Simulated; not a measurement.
# Fe2Cr4O8, a composed functional: a self-consistent calculation at fixed positions

Program: an electronic-structure code (development build), plane waves with its own PAW datasets. The cell is strained, with displaced atoms. It was generated, and needn't be a real material.

## Input

Lengths are in Å, energies in eV and positions fractional. Keys for the starting density, mixing and convergence are left out.

```yaml
crystal:
  lattice:
    - [2.907518, -0.017963, 0.003991]
    - [1.483404, -4.792691, -0.00357]
    - [-0.013496, -0.011403, -9.855663]
  atoms:
    - { symbol: Fe, position: [0.098329, 0.770824, 0.743175] }
    - { symbol: Fe, position: [0.885167, 0.226754, 0.248128] }
    - { symbol: Cr, position: [0.332745, 0.272779, 0.932805] }
    - { symbol: Cr, position: [0.617189, 0.736117, 0.423745] }
    - { symbol: Cr, position: [0.614316, 0.727336, 0.079329] }
    - { symbol: Cr, position: [0.369694, 0.265312, 0.569336] }
    - { symbol: O, position: [0.000236, 0.010437, 0.006445] }
    - { symbol: O, position: [0.00265, 0.002997, 0.491679] }
    - { symbol: O, position: [0.460942, 0.049161, 0.746391] }
    - { symbol: O, position: [0.530846, 0.953862, 0.244701] }
    - { symbol: O, position: [0.27387, 0.479231, 0.386919] }
    - { symbol: O, position: [0.732049, 0.533194, 0.881989] }
    - { symbol: O, position: [0.715102, 0.523915, 0.619236] }
    - { symbol: O, position: [0.27635, 0.477643, 0.111421] }
kpoints:
  mp_grid: { grid: [6, 4, 2], shift: [0.0, 0.5, 0.0] }
magnetization:
  spin_polarized: false
scf:
  occupations: { method: fermi_dirac }
  lower_state_search: "off"
hamiltonian:
  pseudopotentials: { kind: paw }
  xc: { exchange: { rpbe: 0.2, b88: 0.8 }, correlation: lda }
basis:
  ecutwfc: 420
```

## Result

- Free energy: -27274.3705 eV per cell, -1948.1693 eV per atom (its zero depends on the PAW datasets)
- Energy extrapolated to zero smearing: -27273.8576 eV per cell
- Valence electrons: 136
- k-points at the start of the run: 24
- Spin: not polarised

Electrons near each atom are the smooth valence density's integral over a sphere (radii in Å: Fe 1.40, Cr 1.40, O 0.95). The spheres may overlap, only waves up to 11 Å⁻¹ are summed, and the values aren't ionic charges.

| Atom | Electrons |
|---|---|
| Fe 1 | 15.61 |
| Fe 2 | 15.63 |
| Cr 3 | 13.90 |
| Cr 4 | 13.97 |
| Cr 5 | 14.09 |
| Cr 6 | 13.91 |
| O 7 | 5.72 |
| O 8 | 5.73 |
| O 9 | 5.70 |
| O 10 | 5.75 |
| O 11 | 5.75 |
| O 12 | 5.71 |
| O 13 | 5.73 |
| O 14 | 5.78 |

Long-wave Fourier components of the smooth valence density, as its integral over the cell times exp(-iG·r), in electrons:

| h k l | d, Å | Re | Im |
|---|---|---|---|
| 0 0 1 | 9.856 | -0.39 | -1.62 |
| 0 0 2 | 4.928 | 3.36 | -2.42 |
| 0 1 0 | 4.783 | -1.80 | -0.05 |
| 0 1 1 | 4.307 | -6.79 | -1.73 |
| 0 1 -1 | 4.299 | 4.76 | 0.01 |
| 0 1 2 | 3.436 | -7.77 | -2.64 |
| 0 1 -2 | 3.428 | -8.51 | -1.84 |
| 0 0 3 | 3.285 | 1.01 | -2.54 |
| 1 1 0 | 2.791 | -7.11 | -2.04 |
| 1 0 0 | 2.772 | -9.04 | -1.80 |
| 0 1 3 | 2.711 | 49.9 | 0.01 |
| 0 1 -3 | 2.705 | -50.5 | 0.73 |
| 1 1 -1 | 2.687 | 14.8 | 0.16 |
| 1 1 1 | 2.684 | -17.3 | -3.89 |

This state isn't known to be the ground state.
